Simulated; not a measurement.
# I2NC5H3, PBE: a self-consistent calculation at fixed positions

Program: an electronic-structure code (development build), plane waves with its own PAW datasets. The cell comes from a database entry, at a slightly scaled volume.

## Input

Lengths are in Å, energies in eV and positions fractional. Keys for the starting density, mixing and convergence are left out.

```yaml
crystal:
  lattice:
    - [-3.41977, 0.0, 3.114178]
    - [3.41977, 0.0, 3.114178]
    - [0.0, 8.550053, 3.114178]
  atoms:
    - { symbol: I, position: [0.02609, 0.02609, 0.65822] }
    - { symbol: I, position: [0.68431, 0.68431, 0.34178] }
    - { symbol: "N", position: [0.7865, 0.7865, 0.0] }
    - { symbol: C, position: [0.7396, 0.7396, 0.8684] }
    - { symbol: C, position: [0.608, 0.608, 0.1316] }
    - { symbol: C, position: [0.5213, 0.5213, 0.858] }
    - { symbol: C, position: [0.3793, 0.3793, 0.142] }
    - { symbol: H, position: [0.493913, 0.493913, 0.747531] }
    - { symbol: H, position: [0.241444, 0.241444, 0.252469] }
    - { symbol: C, position: [0.342, 0.342, 0.0] }
    - { symbol: H, position: [0.169305, 0.169305, 0.0] }
kpoints:
  mp_grid: { grid: [4, 4, 2], shift: [0.5, 0.5, 0.5] }
magnetization:
  spin_polarized: false
scf:
  occupations: { method: fermi_dirac }
  lower_state_search: "off"
hamiltonian:
  pseudopotentials: { kind: paw }
  xc: pbe
basis:
  ecutwfc: 420
```

## Result

- Free energy: -16710.4930 eV per cell, -1519.1357 eV per atom (its zero depends on the PAW datasets)
- Energy extrapolated to zero smearing: -16710.4930 eV per cell
- Valence electrons: 62
- k-points at the start of the run: 10
- Spin: not polarised

Electrons near each atom are the smooth valence density's integral over a sphere (radii in Å: I 1.40, N 1.02, C 1.06, H 0.66). The spheres may overlap, only waves up to 11 Å⁻¹ are summed, and the values aren't ionic charges.

| Atom | Electrons |
|---|---|
| I 1 | 15.14 |
| I 2 | 15.14 |
| N 3 | 5.52 |
| C 4 | 4.65 |
| C 5 | 4.65 |
| C 6 | 4.72 |
| C 7 | 4.72 |
| H 8 | 0.88 |
| H 9 | 0.88 |
| C 10 | 4.71 |
| H 11 | 0.88 |

Long-wave Fourier components of the smooth valence density, as its integral over the cell times exp(-iG·r), in electrons:

| h k l | d, Å | Re | Im |
|---|---|---|---|
| 0 0 1 | 8.550 | 1.89 | 0.00 |
| 0 1 0 | 4.447 | -1.27 | 12.9 |
| 0 1 1 | 4.447 | -1.27 | 12.9 |
| 1 0 0 | 4.447 | -1.27 | 12.9 |
| 1 0 1 | 4.447 | -1.27 | 12.9 |
| 0 0 2 | 4.275 | -5.85 | 0.00 |
| 0 1 2 | 3.582 | -15.7 | -15.6 |
| 0 1 -1 | 3.582 | -15.7 | -15.6 |
| 1 0 2 | 3.582 | -15.7 | -15.6 |
| 1 0 -1 | 3.582 | -15.7 | -15.6 |
| 1 -1 0 | 3.420 | 40.8 | 0.00 |
| 1 -1 1 | 3.175 | 1.52 | 0.00 |
| 1 -1 -1 | 3.175 | 1.52 | 0.00 |
| 1 1 1 | 3.114 | -8.29 | 23.7 |

This state isn't known to be the ground state.
